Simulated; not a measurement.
# Ni2HoSi2B5Os3Ca2, PBE: a self-consistent calculation at fixed positions

Program: an electronic-structure code (development build), plane waves with its own PAW datasets. The cell is a stack of two films. It was generated, and needn't be a real material.

## Input

Lengths are in Å, energies in eV and positions fractional. Keys for the starting density, mixing and convergence are left out.

```yaml
crystal:
  lattice:
    - [4.108974, -0.083946, -0.192812]
    - [-1.930692, -5.696857, 0.229217]
    - [-0.464962, -0.217178, 10.174661]
  atoms:
    - { symbol: Ni, position: [0.783605, 0.917905, 0.234093] }
    - { symbol: Ni, position: [0.209381, 0.776063, 0.079759] }
    - { symbol: Ho, position: [0.45755, 0.358656, 0.150125] }
    - { symbol: Si, position: [0.153037, 0.71007, 0.283243] }
    - { symbol: Si, position: [0.826191, 0.028409, 0.029493] }
    - { symbol: B, position: [0.110968, 0.335006, 0.507201] }
    - { symbol: B, position: [0.832502, 0.728309, 0.510775] }
    - { symbol: B, position: [0.181338, 0.950383, 0.509829] }
    - { symbol: B, position: [0.292218, 0.179189, 0.516457] }
    - { symbol: B, position: [0.175666, 0.594237, 0.839377] }
    - { symbol: Os, position: [0.637205, 0.444939, 0.427198] }
    - { symbol: Os, position: [0.240102, 0.6644, 0.60114] }
    - { symbol: Os, position: [0.706947, 0.039327, 0.50557] }
    - { symbol: Ca, position: [0.51185, 0.307225, 0.800792] }
    - { symbol: Ca, position: [0.81883, 0.839704, 0.84389] }
kpoints:
  mp_grid: { grid: [5, 3, 2], shift: [0.0, 0.0, 0.5] }
magnetization:
  spin_polarized: false
scf:
  occupations: { method: fermi_dirac }
  lower_state_search: "off"
hamiltonian:
  pseudopotentials: { kind: paw }
  xc: pbe
basis:
  ecutwfc: 420
```

## Result

- Free energy: -62826.2907 eV per cell, -4188.4194 eV per atom (its zero depends on the PAW datasets)
- Energy extrapolated to zero smearing: -62825.8238 eV per cell
- Valence electrons: 148
- k-points at the start of the run: 15
- Spin: not polarised

Electrons near each atom are the smooth valence density's integral over a sphere (radii in Å: Ni 1.38, Ho 1.40, Si 1.40, B 1.15, Os 1.40, Ca 1.40). The spheres may overlap, only waves up to 11 Å⁻¹ are summed, and the values aren't ionic charges.

| Atom | Electrons |
|---|---|
| Ni 1 | 17.73 |
| Ni 2 | 17.70 |
| Ho 3 | 18.88 |
| Si 4 | 3.52 |
| Si 5 | 3.64 |
| B 6 | 3.72 |
| B 7 | 3.88 |
| B 8 | 4.25 |
| B 9 | 4.44 |
| B 10 | 2.45 |
| Os 11 | 15.32 |
| Os 12 | 15.20 |
| Os 13 | 15.44 |
| Ca 14 | 8.48 |
| Ca 15 | 8.86 |

Long-wave Fourier components of the smooth valence density, as its integral over the cell times exp(-iG·r), in electrons:

| h k l | d, Å | Re | Im |
|---|---|---|---|
| 0 0 1 | 10.133 | -10.9 | -23.6 |
| 0 1 0 | 5.731 | 2.46 | 16.0 |
| 0 1 1 | 5.093 | 1.19 | 2.34 |
| 0 0 2 | 5.066 | 11.1 | -23.7 |
| 0 1 -1 | 4.890 | 3.39 | 12.2 |
| 1 0 0 | 3.911 | -16.1 | 6.26 |
| 0 1 2 | 3.888 | 10.3 | 2.11 |
| 1 -1 0 | 3.800 | 6.70 | -5.42 |
| 1 0 -1 | 3.742 | -7.48 | -21.7 |
| 0 1 -2 | 3.709 | -11.8 | 1.40 |
| 1 -1 -1 | 3.685 | 9.34 | 2.98 |
| 1 0 1 | 3.561 | 10.5 | -8.81 |
| 1 -1 1 | 3.444 | 4.22 | -23.5 |
| 0 0 3 | 3.378 | -43.2 | -4.51 |

This state isn't known to be the ground state.
